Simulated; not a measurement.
# Rh4Ge4Cr4Re2, a composed functional +U: a self-consistent calculation at fixed positions

Program: an electronic-structure code (development build), plane waves with its own PAW datasets. The cell is a stack of two films. It was generated, and needn't be a real material.

## Input

Lengths are in Å, energies in eV and positions fractional. Keys for the starting density, mixing and convergence are left out.

```yaml
crystal:
  lattice:
    - [3.343969, 0.024339, 0.010616]
    - [-0.04612, -6.311677, 0.038625]
    - [0.031457, -0.060401, 9.94248]
  atoms:
    - { symbol: Rh, position: [0.43919, 0.948318, 0.325784], spin: 1.0 }
    - { symbol: Rh, position: [0.938369, 0.937765, 0.095487], spin: 1.0 }
    - { symbol: Rh, position: [0.939353, 0.435084, 0.038674], spin: 1.0 }
    - { symbol: Rh, position: [0.449873, 0.447104, 0.387832], spin: 1.0 }
    - { symbol: Ge, position: [0.446006, 0.13086, 0.539424] }
    - { symbol: Ge, position: [0.959156, 0.753015, 0.462389] }
    - { symbol: Ge, position: [0.942176, 0.251824, 0.248581] }
    - { symbol: Ge, position: [0.440324, 0.628229, 0.170119] }
    - { symbol: Cr, position: [0.692807, 0.644657, 0.651231], spin: 3.0 }
    - { symbol: Cr, position: [0.192103, 0.520436, 0.811048], spin: 3.0 }
    - { symbol: Cr, position: [0.7012, 0.274891, 0.707668], spin: 3.0 }
    - { symbol: Cr, position: [0.182239, 0.887482, 0.750962], spin: 3.0 }
    - { symbol: Re, position: [0.687729, 0.740302, 0.904366], spin: 2.0 }
    - { symbol: Re, position: [0.200101, 0.193387, 0.889057], spin: 2.0 }
kpoints:
  mp_grid: { grid: [5, 3, 2], shift: [0.0, 0.0, 0.5] }
magnetization:
  spin_polarized: true
scf:
  occupations: { method: cold, width: 0.0132 }
hamiltonian:
  pseudopotentials: { kind: paw }
  xc: { exchange: { rpw86: 0.28, slater: 0.72 }, correlation: lyp }
  hubbard:
    projectors: all-electron-ortho-atomic
    sites:
      - { species: Cr, l: d, u_eff: 2.73 }
      - { species: Rh, l: d, u_eff: 1.93 }
basis:
  ecutwfc: 420
```

## Result

- Free energy: -76567.7157 eV per cell, -5469.1225 eV per atom (its zero depends on the PAW datasets)
- Energy extrapolated to zero smearing: -76567.7157 eV per cell
- Valence electrons: 210
- k-points at the start of the run: 15
- Spin: collinear

Electrons near each atom are the smooth valence density's integral over a sphere (radii in Å: Rh 1.40, Ge 1.40, Cr 1.40, Re 1.40). The spheres may overlap, only waves up to 11 Å⁻¹ are summed, and the values aren't ionic charges. The spin moments are the program's own, from other spheres that don't overlap.

| Atom | Electrons | Spin moment, μB |
|---|---|---|
| Rh 1 | 16.54 | 0.00 |
| Rh 2 | 16.42 | -0.20 |
| Rh 3 | 16.88 | -0.06 |
| Rh 4 | 16.48 | 0.05 |
| Ge 5 | 13.34 | -0.03 |
| Ge 6 | 13.30 | 0.02 |
| Ge 7 | 13.22 | 0.01 |
| Ge 8 | 13.29 | 0.00 |
| Cr 9 | 13.96 | -2.63 |
| Cr 10 | 14.75 | 1.48 |
| Cr 11 | 14.01 | 2.28 |
| Cr 12 | 14.04 | 2.37 |
| Re 13 | 14.12 | -0.41 |
| Re 14 | 14.06 | -0.49 |

Long-wave Fourier components of the smooth valence density, as its integral over the cell times exp(-iG·r), in electrons:

| h k l | d, Å | Re | Im |
|---|---|---|---|
| 0 0 1 | 9.942 | 6.11 | 3.71 |
| 0 1 0 | 6.311 | -8.89 | 7.60 |
| 0 1 1 | 5.358 | -8.75 | -4.92 |
| 0 1 -1 | 5.299 | -5.22 | 6.70 |
| 0 0 2 | 4.971 | -13.8 | 9.12 |
| 0 1 2 | 3.929 | 1.53 | 2.09 |
| 0 1 -2 | 3.882 | -2.66 | 6.00 |
| 1 0 0 | 3.344 | 0.52 | 0.07 |
| 0 0 3 | 3.314 | -1.57 | -17.9 |
| 1 0 1 | 3.175 | 31.3 | 3.72 |
| 1 0 -1 | 3.163 | 29.5 | -3.40 |
| 0 2 0 | 3.155 | -3.57 | 4.49 |
| 0 2 1 | 3.018 | 20.7 | -7.60 |
| 0 2 -1 | 2.997 | -3.60 | 25.3 |

This state isn't known to be the ground state.
